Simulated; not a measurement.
# Ni4Pb2Tl2, PBE0: a self-consistent calculation at fixed positions

Program: an electronic-structure code (development build), plane waves with its own PAW datasets. The cell is a known structure type with other elements put in, then strained and with its atoms displaced. It was generated, and needn't be a real material.

## Input

Lengths are in Å, energies in eV and positions fractional. Keys for the starting density, mixing and convergence are left out.

```yaml
crystal:
  lattice:
    - [3.459786, 4.162303, -0.121035]
    - [3.672463, -4.338067, 0.118804]
    - [-1.735724, 0.189153, -5.014636]
  atoms:
    - { symbol: Ni, position: [0.915689, 0.929219, 0.42812] }
    - { symbol: Ni, position: [0.610808, 0.595709, 0.434265] }
    - { symbol: Ni, position: [0.192337, 0.710899, 0.168449] }
    - { symbol: Ni, position: [0.673, 0.174245, 0.099363] }
    - { symbol: Pb, position: [0.119692, 0.145929, 0.01458] }
    - { symbol: Pb, position: [0.663116, 0.634995, 0.032045] }
    - { symbol: Tl, position: [0.588954, 0.017593, 0.628796] }
    - { symbol: Tl, position: [0.027055, 0.510081, 0.62012] }
kpoints:
  mp_grid: { grid: [2, 2, 3], shift: [0, 0, 0] }
magnetization:
  spin_polarized: false
scf:
  occupations: { method: fermi_dirac }
hamiltonian:
  pseudopotentials: { kind: paw }
  xc: pbe0
basis:
  ecutwfc: 420
```

## Result

The hybrid ran on the mesh above. Its free energy and density were then corrected to a 4×4×4 mesh, by adding the change that a PBE run showed between the two meshes.

- Free energy: -70050.1530 eV per cell, -8756.2691 eV per atom (its zero depends on the PAW datasets)
- Valence electrons: 126
- k-points at the start of the run: 8
- Spin: not polarised

Electrons near each atom are the smooth valence density's integral over a sphere (radii in Å: Ni 1.38, Pb 1.40, Tl 1.40). The spheres may overlap, only waves up to 11 Å⁻¹ are summed, and the values aren't ionic charges.

| Atom | Electrons |
|---|---|
| Ni 1 | 18.04 |
| Ni 2 | 18.07 |
| Ni 3 | 17.51 |
| Ni 4 | 17.71 |
| Pb 5 | 12.01 |
| Pb 6 | 12.29 |
| Tl 7 | 11.58 |
| Tl 8 | 11.33 |

Long-wave Fourier components of the smooth valence density, as its integral over the cell times exp(-iG·r), in electrons:

| h k l | d, Å | Re | Im |
|---|---|---|---|
| 0 1 0 | 5.350 | 4.16 | 16.7 |
| 1 0 0 | 5.205 | 3.50 | 23.5 |
| 0 0 1 | 5.009 | -1.17 | -26.1 |
| 0 1 -1 | 4.351 | -9.74 | -17.6 |
| 1 -1 0 | 4.241 | 2.04 | 2.77 |
| 1 0 -1 | 4.076 | -4.84 | -12.0 |
| 1 1 0 | 3.369 | 15.2 | 8.42 |
| 1 1 -1 | 3.344 | 1.49 | 24.1 |
| 1 -1 1 | 3.332 | -22.9 | -7.55 |
| 1 0 1 | 3.273 | -1.73 | -12.5 |
| 0 1 1 | 3.215 | 14.1 | -17.4 |
| 1 -1 -1 | 3.149 | -14.1 | -0.23 |
| 0 2 -1 | 2.715 | -22.1 | -38.9 |
| 0 2 0 | 2.675 | 3.16 | -33.6 |

This state isn't known to be the ground state.
